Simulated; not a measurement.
# AsLu, PBE: a self-consistent calculation at fixed positions

Program: an electronic-structure code (development build), plane waves with its own PAW datasets. The cell is a known structure type with other elements put in, then strained and with its atoms displaced. It was generated, and needn't be a real material.

## Input

Lengths are in Å, energies in eV and positions fractional. Keys for the starting density, mixing and convergence are left out.

```yaml
crystal:
  lattice:
    - [-0.015385, 2.870277, 2.79109]
    - [2.842903, -0.042938, 2.818643]
    - [2.790639, 2.845566, 0.009326]
  atoms:
    - { symbol: As, position: [0.504686, 0.561675, 0.464911] }
    - { symbol: Lu, position: [0.006294, 0.005355, 0.965829] }
kpoints:
  mp_grid: { grid: [6, 5, 6], shift: [0.0, 0.5, 0.5] }
magnetization:
  spin_polarized: false
scf:
  occupations: { method: cold, width: 0.0227 }
  lower_state_search: "off"
hamiltonian:
  pseudopotentials: { kind: paw }
  xc: pbe
basis:
  ecutwfc: 420
```

## Result

- Free energy: -19591.2726 eV per cell, -9795.6363 eV per atom (its zero depends on the PAW datasets)
- Energy extrapolated to zero smearing: -19591.2726 eV per cell
- Valence electrons: 40
- k-points at the start of the run: 90
- Spin: not polarised

Electrons near each atom are the smooth valence density's integral over a sphere (radii in Å: As 1.40, Lu 1.40). The spheres may overlap, only waves up to 11 Å⁻¹ are summed, and the values aren't ionic charges.

| Atom | Electrons |
|---|---|
| As 1 | 14.33 |
| Lu 2 | 22.89 |

Long-wave Fourier components of the smooth valence density, as its integral over the cell times exp(-iG·r), in electrons:

| h k l | d, Å | Re | Im |
|---|---|---|---|
| 0 1 0 | 3.320 | 8.12 | 3.51 |
| 1 0 0 | 3.276 | 7.28 | -0.40 |
| 1 1 1 | 3.254 | 7.30 | 4.64 |
| 0 0 1 | 3.239 | 7.11 | 1.49 |
| 1 0 1 | 2.879 | 26.2 | 4.79 |
| 0 1 1 | 2.824 | 25.8 | 1.35 |
| 1 1 0 | 2.800 | 25.2 | -5.12 |
| 1 -1 0 | 2.040 | 19.6 | 2.47 |
| 0 1 -1 | 2.013 | 18.1 | -7.20 |
| 1 2 1 | 2.001 | 18.4 | -2.58 |
| 2 1 1 | 2.001 | 19.4 | -0.32 |
| 1 1 2 | 1.992 | 18.8 | 4.53 |
| 1 0 -1 | 1.975 | 18.8 | -4.85 |
| 1 -1 1 | 1.745 | 5.44 | -1.12 |

This state isn't known to be the ground state.
